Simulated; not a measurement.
# O3BaZr, r2SCAN: a self-consistent calculation at fixed positions

Program: an electronic-structure code (development build), plane waves with its own PAW datasets. The cell is strained, with displaced atoms. It was generated, and needn't be a real material.

## Input

Lengths are in Å, energies in eV and positions fractional. Keys for the starting density, mixing and convergence are left out.

```yaml
crystal:
  lattice:
    - [4.158643, 0.00522, -0.015421]
    - [0.00522, 4.249836, 0.014213]
    - [-0.015421, 0.014213, 4.192587]
  atoms:
    - { symbol: O, position: [0.024662, 0.522076, 0.481735] }
    - { symbol: O, position: [0.486151, 0.000549, 0.51269] }
    - { symbol: O, position: [0.487582, 0.477441, 0.988143] }
    - { symbol: Ba, position: [0.993078, 0.019706, 0.01314] }
    - { symbol: Zr, position: [0.52711, 0.51248, 0.478143] }
kpoints:
  mp_grid: { grid: [4, 4, 4], shift: [0.5, 0.5, 0.0] }
magnetization:
  spin_polarized: false
scf:
  occupations: { method: fermi_dirac, width: 0.0112 }
  lower_state_search: "off"
hamiltonian:
  pseudopotentials: { kind: paw }
  xc: r2scan
basis:
  ecutwfc: 500
```

## Result

- Free energy: -11875.1674 eV per cell, -2375.0335 eV per atom (its zero depends on the PAW datasets)
- Energy extrapolated to zero smearing: -11875.1674 eV per cell
- Valence electrons: 40
- k-points at the start of the run: 32
- Spin: not polarised

Electrons near each atom are the smooth valence density's integral over a sphere (radii in Å: O 0.95, Ba 1.40, Zr 1.40). The spheres may overlap, only waves up to 11 Å⁻¹ are summed, and the values aren't ionic charges.

| Atom | Electrons |
|---|---|
| O 1 | 5.77 |
| O 2 | 5.74 |
| O 3 | 5.75 |
| Ba 4 | 7.37 |
| Zr 5 | 10.37 |

Long-wave Fourier components of the smooth valence density, as its integral over the cell times exp(-iG·r), in electrons:

| h k l | d, Å | Re | Im |
|---|---|---|---|
| 0 1 0 | 4.250 | -7.64 | -0.10 |
| 0 0 1 | 4.192 | -7.62 | -1.32 |
| 1 0 0 | 4.159 | -7.62 | -0.15 |
| 0 1 1 | 2.995 | 4.69 | -1.07 |
| 1 1 0 | 2.976 | 4.50 | 0.24 |
| 0 1 -1 | 2.974 | 4.33 | -3.20 |
| 1 -1 0 | 2.969 | 4.50 | -0.60 |
| 1 0 -1 | 2.963 | 4.34 | 0.62 |
| 1 0 1 | 2.942 | 4.53 | -0.79 |
| 1 -1 -1 | 2.434 | 9.18 | 1.16 |
| 1 1 -1 | 2.427 | 9.14 | 1.36 |
| 1 1 1 | 2.426 | 8.98 | 0.62 |
| 1 -1 1 | 2.411 | 9.10 | 0.43 |
| 0 2 0 | 2.125 | 14.5 | -0.86 |

This state isn't known to be the ground state.
